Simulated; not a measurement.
# Zn2NbBi2, r2SCAN0: a self-consistent calculation at fixed positions

Program: an electronic-structure code (development build), plane waves with its own PAW datasets. The cell is a known structure type with other elements put in, at an estimated volume. It was generated, and needn't be a real material.

## Input

Lengths are in Å, energies in eV and positions fractional. Keys for the starting density, mixing and convergence are left out.

```yaml
crystal:
  lattice:
    - [0.0, 4.533247, 0.0]
    - [4.533247, 0.0, 0.0]
    - [2.266624, 2.266624, -5.897191]
  atoms:
    - { symbol: Zn, position: [0.3798, 0.3798, 0.2404] }
    - { symbol: Zn, position: [0.6202, 0.6202, 0.7596] }
    - { symbol: Nb, position: [0.0, 0.0, 0.0] }
    - { symbol: Bi, position: [0.75, 0.25, 0.5] }
    - { symbol: Bi, position: [0.25, 0.75, 0.5] }
kpoints:
  mp_grid: { grid: [3, 3, 2], shift: [0, 0, 0] }
magnetization:
  spin_polarized: false
scf:
  occupations: { method: fermi_dirac }
hamiltonian:
  pseudopotentials: { kind: paw }
  xc: r2scan0
basis:
  ecutwfc: 500
```

## Result

The hybrid ran on the mesh above. Its free energy and density were then corrected to a 4×4×3 mesh, by adding the change that an r2SCAN run showed between the two meshes.

- Free energy: -36022.0382 eV per cell, -7204.4076 eV per atom (its zero depends on the PAW datasets)
- Valence electrons: 67
- k-points at the start of the run: 8
- Spin: not polarised

Electrons near each atom are the smooth valence density's integral over a sphere (radii in Å: Zn 1.40, Nb 1.40, Bi 1.40). The spheres may overlap, only waves up to 11 Å⁻¹ are summed, and the values aren't ionic charges.

| Atom | Electrons |
|---|---|
| Zn 1 | 11.26 |
| Zn 2 | 11.26 |
| Nb 3 | 10.75 |
| Bi 4 | 12.99 |
| Bi 5 | 12.99 |

Long-wave Fourier components of the smooth valence density, as its integral over the cell times exp(-iG·r), in electrons:

| h k l | d, Å | Re | Im |
|---|---|---|---|
| 0 0 1 | 5.897 | -12.8 | 0.00 |
| 1 0 1 | 4.231 | -5.43 | 0.00 |
| 0 1 0 | 4.231 | -5.40 | 0.00 |
| 0 1 1 | 4.231 | -5.43 | 0.00 |
| 1 0 0 | 4.231 | -5.40 | 0.00 |
| 1 1 1 | 3.205 | 7.68 | 0.00 |
| 1 -1 0 | 3.205 | 7.57 | 0.00 |
| 1 0 2 | 2.970 | 17.3 | 0.00 |
| 0 1 2 | 2.970 | 17.3 | 0.00 |
| 0 1 -1 | 2.970 | 17.4 | 0.00 |
| 1 0 -1 | 2.970 | 17.4 | 0.00 |
| 0 0 2 | 2.949 | 5.45 | 0.00 |
| 1 1 0 | 2.816 | 21.9 | 0.00 |
| 1 1 2 | 2.816 | 21.8 | 0.00 |

This state isn't known to be the ground state.
